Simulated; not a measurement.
# Mg2Cu4O6, PBE +U: a self-consistent calculation at fixed positions

Program: an electronic-structure code (development build), plane waves with its own PAW datasets. The cell matches entry 2002199 of the Crystallography Open Database, at 0.992 times its volume per atom.

## Input

Lengths are in Å, energies in eV and positions fractional. Keys for the starting density, mixing and convergence are left out.

```yaml
crystal:
  lattice:
    - [3.98951119, 0.0, 0.0]
    - [0.0, 9.32548241, 0.0]
    - [0.0, 0.0, 3.18163518]
  atoms:
    - { symbol: Mg, position: [0.25, 0.25, 0.369] }
    - { symbol: Mg, position: [0.75, 0.75, 0.631] }
    - { symbol: Cu, position: [0.75, 0.086, 0.82], spin: 1.0 }
    - { symbol: Cu, position: [0.75, 0.414, 0.82], spin: 1.0 }
    - { symbol: Cu, position: [0.25, 0.914, 0.18], spin: 1.0 }
    - { symbol: Cu, position: [0.25, 0.586, 0.18], spin: 1.0 }
    - { symbol: O, position: [0.75, 0.25, 0.453] }
    - { symbol: O, position: [0.25, 0.75, 0.547] }
    - { symbol: O, position: [0.25, 0.094, 0.869] }
    - { symbol: O, position: [0.25, 0.406, 0.869] }
    - { symbol: O, position: [0.75, 0.906, 0.131] }
    - { symbol: O, position: [0.75, 0.594, 0.131] }
kpoints:
  mp_grid: { grid: [5, 2, 6], shift: [0.0, 0.5, 0.0] }
magnetization:
  spin_polarized: true
scf:
  occupations: { method: cold, width: 0.0291 }
hamiltonian:
  pseudopotentials: { kind: paw }
  xc: pbe
  hubbard:
    projectors: all-electron-ortho-atomic
    sites: [{ species: Cu, l: d, u_eff: 1.28 }]
basis:
  ecutwfc: 420
```

## Result

- Free energy: -33751.3921 eV per cell, -2812.6160 eV per atom (its zero depends on the PAW datasets)
- Energy extrapolated to zero smearing: -33751.3924 eV per cell
- Valence electrons: 132
- k-points at the start of the run: 12
- Spin: collinear
- Total spin moment of the cell: about 0.8 μB

Electrons near each atom are the smooth valence density's integral over a sphere (radii in Å: Mg 1.40, Cu 1.40, O 0.95). The spheres may overlap, only waves up to 11 Å⁻¹ are summed, and the values aren't ionic charges. The spin moments are the program's own, from other spheres that don't overlap.

| Atom | Electrons | Spin moment, μB |
|---|---|---|
| Mg 1 | 9.66 | 0.00 |
| Mg 2 | 9.66 | 0.00 |
| Cu 3 | 19.05 | 0.12 |
| Cu 4 | 19.05 | 0.12 |
| Cu 5 | 19.05 | 0.12 |
| Cu 6 | 19.05 | 0.12 |
| O 7 | 5.73 | 0.05 |
| O 8 | 5.73 | 0.05 |
| O 9 | 5.70 | 0.04 |
| O 10 | 5.70 | 0.04 |
| O 11 | 5.70 | 0.04 |
| O 12 | 5.70 | 0.04 |

Long-wave Fourier components of the smooth valence density, as its integral over the cell times exp(-iG·r), in electrons:

| h k l | d, Å | Re | Im |
|---|---|---|---|
| 0 2 0 | 4.663 | 12.2 | 0.00 |
| 1 1 0 | 3.668 | 15.7 | 0.00 |
| 1 -1 0 | 3.668 | -15.7 | 0.00 |
| 0 0 1 | 3.182 | 19.0 | 0.00 |
| 0 1 1 | 3.011 | 21.2 | 0.00 |
| 0 1 -1 | 3.011 | -21.2 | 0.00 |
| 0 2 1 | 2.628 | 31.8 | 0.00 |
| 0 2 -1 | 2.628 | 31.8 | 0.00 |
| 1 0 1 | 2.487 | -43.6 | 0.00 |
| 1 0 -1 | 2.487 | 43.6 | 0.00 |
| 1 3 0 | 2.452 | 42.6 | 0.00 |
| 1 -3 0 | 2.452 | -42.6 | 0.00 |
| 1 1 1 | 2.403 | 7.21 | 0.00 |
| 1 1 -1 | 2.403 | 7.21 | 0.00 |

This state isn't known to be the ground state.
